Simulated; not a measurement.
# In2Ge2S7, a composed functional: a self-consistent calculation at fixed positions

Program: an electronic-structure code (development build), plane waves with its own PAW datasets. The cell is a known structure type with other elements put in, at an estimated volume. It was generated, and needn't be a real material.

## Input

Lengths are in Å, energies in eV and positions fractional. Keys for the starting density, mixing and convergence are left out.

```yaml
crystal:
  lattice:
    - [3.899619, 5.146887, 0.0]
    - [3.899619, -5.146887, 0.0]
    - [1.248969, 0.0, -5.633732]
  atoms:
    - { symbol: In, position: [0.30714, 0.69286, 0.0] }
    - { symbol: In, position: [0.69286, 0.30714, 0.0] }
    - { symbol: Ge, position: [0.23254, 0.23254, 0.59248] }
    - { symbol: Ge, position: [0.76746, 0.76746, 0.40752] }
    - { symbol: S, position: [0.0, 0.0, 0.5] }
    - { symbol: S, position: [0.4084, 0.4084, 0.2718] }
    - { symbol: S, position: [0.5916, 0.5916, 0.7282] }
    - { symbol: S, position: [0.4049, 0.0733, 0.7879] }
    - { symbol: S, position: [0.9267, 0.5951, 0.2121] }
    - { symbol: S, position: [0.5951, 0.9267, 0.2121] }
    - { symbol: S, position: [0.0733, 0.4049, 0.7879] }
kpoints:
  mp_grid: { grid: [3, 3, 3], shift: [0.5, 0.5, 0.5] }
magnetization:
  spin_polarized: false
scf:
  occupations: { method: fermi_dirac }
  lower_state_search: "off"
hamiltonian:
  pseudopotentials: { kind: paw }
  xc:
    exchange: { pbe: { weight: 1.0, kappa: 1.005, mu: 0.1451 } }
    correlation: { pbe: { weight: 1.0, beta: 0.0705 } }
basis:
  ecutwfc: 420
```

## Result

- Free energy: -25797.2159 eV per cell, -2345.2014 eV per atom (its zero depends on the PAW datasets)
- Energy extrapolated to zero smearing: -25797.2158 eV per cell
- Valence electrons: 96
- k-points at the start of the run: 10
- Spin: not polarised

Electrons near each atom are the smooth valence density's integral over a sphere (radii in Å: In 1.40, Ge 1.40, S 1.32). The spheres may overlap, only waves up to 11 Å⁻¹ are summed, and the values aren't ionic charges.

| Atom | Electrons |
|---|---|
| In 1 | 11.53 |
| In 2 | 11.53 |
| Ge 3 | 14.24 |
| Ge 4 | 14.24 |
| S 5 | 5.90 |
| S 6 | 5.63 |
| S 7 | 5.63 |
| S 8 | 5.59 |
| S 9 | 5.59 |
| S 10 | 5.59 |
| S 11 | 5.59 |

Long-wave Fourier components of the smooth valence density, as its integral over the cell times exp(-iG·r), in electrons:

| h k l | d, Å | Re | Im |
|---|---|---|---|
| 0 1 0 | 6.122 | -7.60 | 0.00 |
| 1 0 0 | 6.122 | -7.60 | 0.00 |
| 0 0 1 | 5.634 | -0.58 | 0.00 |
| 1 -1 0 | 5.147 | 13.0 | 0.00 |
| 0 1 1 | 4.560 | 4.05 | 0.00 |
| 1 0 1 | 4.560 | 4.05 | 0.00 |
| 0 1 -1 | 3.827 | -25.8 | 0.00 |
| 1 0 -1 | 3.827 | -25.8 | 0.00 |
| 1 1 0 | 3.807 | -11.0 | 0.00 |
| 1 -1 1 | 3.800 | -37.4 | 0.00 |
| 1 -1 -1 | 3.800 | -37.4 | 0.00 |
| 1 1 1 | 3.529 | 37.1 | 0.00 |
| 1 -2 0 | 3.128 | 13.1 | 0.00 |
| 2 -1 0 | 3.128 | 13.1 | 0.00 |

This state isn't known to be the ground state.
